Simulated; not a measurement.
# Ta3S3, revPBE: a self-consistent calculation at fixed positions

Program: an electronic-structure code (development build), plane waves with its own PAW datasets. The cell is a known structure type with other elements put in, then strained and with its atoms displaced. It was generated, and needn't be a real material.

## Input

Lengths are in Å, energies in eV and positions fractional. Keys for the starting density, mixing and convergence are left out.

```yaml
crystal:
  lattice:
    - [3.018243, 5.23331, 0.00051]
    - [-3.018833, 5.233651, 0.001117]
    - [-0.000341, 0.000527, 3.384165]
  atoms:
    - { symbol: Ta, position: [0.005397, 0.99692, 0.036703] }
    - { symbol: S, position: [0.53471, 0.516079, 0.969618] }
    - { symbol: S, position: [0.473715, 0.022501, 0.962372] }
    - { symbol: S, position: [0.97728, 0.493279, 0.95221] }
    - { symbol: Ta, position: [0.325014, 0.366463, 0.5414] }
    - { symbol: Ta, position: [0.646423, 0.690205, 0.49042] }
kpoints:
  mp_grid: { grid: [4, 4, 5], shift: [0.5, 0.5, 0.0] }
magnetization:
  spin_polarized: false
scf:
  occupations: { method: fermi_dirac }
  lower_state_search: "off"
hamiltonian:
  pseudopotentials: { kind: paw }
  xc: revpbe
basis:
  ecutwfc: 420
```

## Result

- Free energy: -32534.4296 eV per cell, -5422.4049 eV per atom (its zero depends on the PAW datasets)
- Energy extrapolated to zero smearing: -32534.3344 eV per cell
- Valence electrons: 57
- k-points at the start of the run: 40
- Spin: not polarised

Electrons near each atom are the smooth valence density's integral over a sphere (radii in Å: Ta 1.40, S 1.32). The spheres may overlap, only waves up to 11 Å⁻¹ are summed, and the values aren't ionic charges.

| Atom | Electrons |
|---|---|
| Ta 1 | 10.69 |
| S 2 | 5.97 |
| S 3 | 5.81 |
| S 4 | 5.81 |
| Ta 5 | 11.42 |
| Ta 6 | 11.76 |

Long-wave Fourier components of the smooth valence density, as its integral over the cell times exp(-iG·r), in electrons:

| h k l | d, Å | Re | Im |
|---|---|---|---|
| 1 1 0 | 5.234 | -3.44 | -1.77 |
| 0 1 0 | 5.230 | -4.92 | 1.74 |
| 1 0 0 | 5.229 | -5.03 | -0.42 |
| 0 0 1 | 3.384 | 1.41 | 2.24 |
| 1 2 0 | 3.021 | 16.8 | -1.40 |
| 2 1 0 | 3.021 | 17.5 | 0.72 |
| 1 -1 0 | 3.018 | 16.8 | 1.76 |
| 1 1 1 | 2.842 | 7.10 | -4.19 |
| 0 1 1 | 2.842 | 11.3 | -4.37 |
| 1 1 -1 | 2.841 | 10.3 | 1.06 |
| 1 0 -1 | 2.841 | 8.22 | 2.81 |
| 1 0 1 | 2.841 | 11.4 | -1.59 |
| 0 1 -1 | 2.841 | 7.96 | 1.56 |
| 2 2 0 | 2.617 | 4.24 | 0.61 |

This state isn't known to be the ground state.
